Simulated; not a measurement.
# GeI2, PBE with spin-orbit coupling: a self-consistent calculation at fixed positions

Program: an electronic-structure code (development build), plane waves with its own PAW datasets. The cell matches entry 9009105 of the Crystallography Open Database, at 0.978 times its volume per atom.

## Input

Lengths are in Å, energies in eV and positions fractional. Keys for the starting density, mixing and convergence are left out.

```yaml
crystal:
  lattice:
    - [2.049599, 3.550005, 0.0]
    - [-2.049599, 3.550005, 0.0]
    - [0.0, 0.0, 6.73936]
  atoms:
    - { symbol: Ge, position: [0.0, 0.0, 0.0] }
    - { symbol: I, position: [0.33333, 0.33334, 0.25] }
    - { symbol: I, position: [0.66667, 0.66666, 0.75] }
kpoints:
  mp_grid: { grid: [5, 5, 3], shift: [0.0, 0.0, 0.5] }
magnetization:
  noncollinear: true
  spin_orbit: true
scf:
  occupations: { method: fermi_dirac }
hamiltonian:
  pseudopotentials: { kind: paw_fr }
  xc: pbe
basis:
  ecutwfc: 420
```

## Result

- Free energy: -19327.7990 eV per cell, -6442.5997 eV per atom (its zero depends on the PAW datasets)
- Energy extrapolated to zero smearing: -19327.7990 eV per cell
- Valence electrons: 48
- k-points at the start of the run: 12
- Spin: spinor wavefunctions, with every site's spin moment under 0.01 μB

Electrons near each atom are the smooth valence density's integral over a sphere (radii in Å: Ge 1.40, I 1.40). The spheres may overlap, only waves up to 11 Å⁻¹ are summed, and the values aren't ionic charges.

| Atom | Electrons |
|---|---|
| Ge 1 | 12.61 |
| I 2 | 15.08 |
| I 3 | 15.08 |

Long-wave Fourier components of the smooth valence density, as its integral over the cell times exp(-iG·r), in electrons:

| h k l | d, Å | Re | Im |
|---|---|---|---|
| 0 0 1 | 6.739 | 12.7 | 0.00 |
| 0 1 0 | 3.550 | -1.08 | 0.00 |
| 1 0 0 | 3.550 | -1.08 | 0.00 |
| 1 1 0 | 3.550 | -1.08 | 0.00 |
| 0 0 2 | 3.370 | -12.0 | 0.00 |
| 0 1 1 | 3.141 | -8.38 | 0.00 |
| 0 1 -1 | 3.141 | 28.0 | 0.00 |
| 1 0 1 | 3.141 | -8.38 | 0.00 |
| 1 0 -1 | 3.141 | 28.0 | 0.00 |
| 1 1 1 | 3.141 | 28.0 | 0.00 |
| 1 1 -1 | 3.141 | -8.38 | 0.00 |
| 0 1 2 | 2.444 | 16.7 | 0.00 |
| 0 1 -2 | 2.444 | 16.8 | 0.00 |
| 1 0 2 | 2.444 | 16.7 | 0.00 |

This state isn't known to be the ground state.
